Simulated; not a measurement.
# Se4HgIn2, r2SCAN: a self-consistent calculation at fixed positions

Program: an electronic-structure code (development build), plane waves with its own PAW datasets. The cell matches entry 1537377 of the Crystallography Open Database, at 1.032 times its volume per atom.

## Input

Lengths are in Å, energies in eV and positions fractional. Keys for the starting density, mixing and convergence are left out.

```yaml
crystal:
  lattice:
    - [0.0, 5.825221, 0.0]
    - [5.825221, 0.0, 0.0]
    - [2.91261, 2.91261, -5.962665]
  atoms:
    - { symbol: Se, position: [0.367, 0.407, 0.726] }
    - { symbol: Se, position: [0.593, 0.093, 0.274] }
    - { symbol: Se, position: [0.907, 0.867, 0.726] }
    - { symbol: Se, position: [0.133, 0.633, 0.274] }
    - { symbol: Hg, position: [0.0, 0.0, 0.0] }
    - { symbol: In, position: [0.75, 0.25, 0.5] }
    - { symbol: In, position: [0.5, 0.5, 0.0] }
kpoints:
  mp_grid: { grid: [4, 4, 3], shift: [0.5, 0.5, 0.0] }
magnetization:
  spin_polarized: false
scf:
  occupations: { method: gaussian, width: 0.2943 }
  lower_state_search: "off"
hamiltonian:
  pseudopotentials: { kind: paw }
  xc: r2scan
basis:
  ecutwfc: 500
```

## Result

- Free energy: -46968.0817 eV per cell, -6709.7260 eV per atom (its zero depends on the PAW datasets)
- Energy extrapolated to zero smearing: -46968.0817 eV per cell
- Valence electrons: 110
- k-points at the start of the run: 24
- Spin: not polarised

Electrons near each atom are the smooth valence density's integral over a sphere (radii in Å: Se 1.40, Hg 1.40, In 1.40). The spheres may overlap, only waves up to 11 Å⁻¹ are summed, and the values aren't ionic charges.

| Atom | Electrons |
|---|---|
| Se 1 | 15.05 |
| Se 2 | 15.05 |
| Se 3 | 15.05 |
| Se 4 | 15.05 |
| Hg 5 | 18.65 |
| In 6 | 11.49 |
| In 7 | 11.44 |

Long-wave Fourier components of the smooth valence density, as its integral over the cell times exp(-iG·r), in electrons:

| h k l | d, Å | Re | Im |
|---|---|---|---|
| 0 0 1 | 5.963 | 8.82 | 0.00 |
| 0 1 1 | 5.234 | 6.39 | 5.11 |
| 1 0 1 | 5.234 | 6.39 | -5.11 |
| 0 1 0 | 5.234 | 6.39 | -5.11 |
| 1 0 0 | 5.234 | 6.39 | 5.11 |
| 1 -1 0 | 4.119 | 14.4 | 0.00 |
| 1 1 1 | 4.119 | 14.4 | 0.00 |
| 1 1 2 | 3.389 | 30.4 | -45.7 |
| 1 -1 1 | 3.389 | 30.4 | 45.7 |
| 1 -1 -1 | 3.389 | 30.4 | -45.7 |
| 1 1 0 | 3.389 | 30.4 | 45.7 |
| 0 1 2 | 3.284 | 5.35 | -11.0 |
| 1 0 2 | 3.284 | 5.35 | 11.0 |
| 0 1 -1 | 3.284 | 5.35 | 11.0 |

This state isn't known to be the ground state.
